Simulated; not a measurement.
# Br2Li2O4H8, a composed functional: a self-consistent calculation at fixed positions

Program: an electronic-structure code (development build), plane waves with its own PAW datasets. The cell is strained, with displaced atoms. It was generated, and needn't be a real material.

## Input

Lengths are in Å, energies in eV and positions fractional. Keys for the starting density, mixing and convergence are left out.

```yaml
crystal:
  lattice:
    - [5.3276, -0.005812, 0.097392]
    - [2.653322, 6.016018, 0.015789]
    - [0.993656, 2.772853, 5.85199]
  atoms:
    - { symbol: Br, position: [0.261813, 0.121575, 0.23074] }
    - { symbol: Br, position: [0.74288, 0.876399, 0.767236] }
    - { symbol: Li, position: [0.304841, 0.378685, 0.484649] }
    - { symbol: Li, position: [0.689144, 0.625248, 0.518406] }
    - { symbol: O, position: [0.98966, 0.719241, 0.296385] }
    - { symbol: O, position: [0.018429, 0.285629, 0.697337] }
    - { symbol: O, position: [0.613231, 0.481294, 0.296515] }
    - { symbol: O, position: [0.376852, 0.525309, 0.707077] }
    - { symbol: H, position: [0.984736, 0.863772, 0.315598] }
    - { symbol: H, position: [0.024971, 0.134093, 0.688563] }
    - { symbol: H, position: [0.802879, 0.381364, 0.300562] }
    - { symbol: H, position: [0.192081, 0.631624, 0.696036] }
    - { symbol: H, position: [0.587304, 0.619777, 0.142497] }
    - { symbol: H, position: [0.412523, 0.38036, 0.860151] }
    - { symbol: H, position: [0.967424, 0.782112, 0.125614] }
    - { symbol: H, position: [0.028355, 0.224434, 0.873534] }
kpoints:
  mp_grid: { grid: [4, 4, 3], shift: [0.0, 0.5, 0.0] }
magnetization:
  spin_polarized: false
scf:
  occupations: { method: fermi_dirac }
  lower_state_search: "off"
hamiltonian:
  pseudopotentials: { kind: paw }
  xc: { exchange: { b88: 0.16, pbe: 0.84 }, correlation: pbe }
basis:
  ecutwfc: 420
```

## Result

- Free energy: -8385.6519 eV per cell, -524.1032 eV per atom (its zero depends on the PAW datasets)
- Energy extrapolated to zero smearing: -8385.6519 eV per cell
- Valence electrons: 52
- k-points at the start of the run: 24
- Spin: not polarised

Electrons near each atom are the smooth valence density's integral over a sphere (radii in Å: Br 1.40, Li 1.40, O 0.95, H 0.66). The spheres may overlap, only waves up to 11 Å⁻¹ are summed, and the values aren't ionic charges.

| Atom | Electrons |
|---|---|
| Br 1 | 6.08 |
| Br 2 | 6.09 |
| Li 3 | 3.05 |
| Li 4 | 2.95 |
| O 5 | 5.95 |
| O 6 | 5.92 |
| O 7 | 6.01 |
| O 8 | 6.01 |
| H 9 | 0.96 |
| H 10 | 0.94 |
| H 11 | 1.08 |
| H 12 | 1.12 |
| H 13 | 0.98 |
| H 14 | 0.95 |
| H 15 | 0.93 |
| H 16 | 0.87 |

Long-wave Fourier components of the smooth valence density, as its integral over the cell times exp(-iG·r), in electrons:

| h k l | d, Å | Re | Im |
|---|---|---|---|
| 0 0 1 | 5.848 | -9.23 | 0.01 |
| 0 1 0 | 5.449 | -9.89 | 0.41 |
| 0 1 1 | 5.251 | 10.4 | -0.16 |
| 1 0 0 | 4.877 | 2.53 | -0.58 |
| 1 1 0 | 4.576 | -1.65 | 0.24 |
| 1 1 1 | 4.405 | -3.11 | -0.22 |
| 1 0 -1 | 3.777 | -0.84 | -0.13 |
| 1 0 1 | 3.715 | 0.94 | 0.30 |
| 0 1 -1 | 3.341 | 2.30 | 0.19 |
| 0 1 2 | 3.205 | -1.12 | -0.54 |
| 1 2 1 | 3.195 | 2.36 | -0.07 |
| 1 1 -1 | 3.124 | 0.02 | 0.49 |
| 1 -1 0 | 3.106 | 13.5 | 0.28 |
| 1 -1 -1 | 3.085 | 18.1 | -0.17 |

This state isn't known to be the ground state.
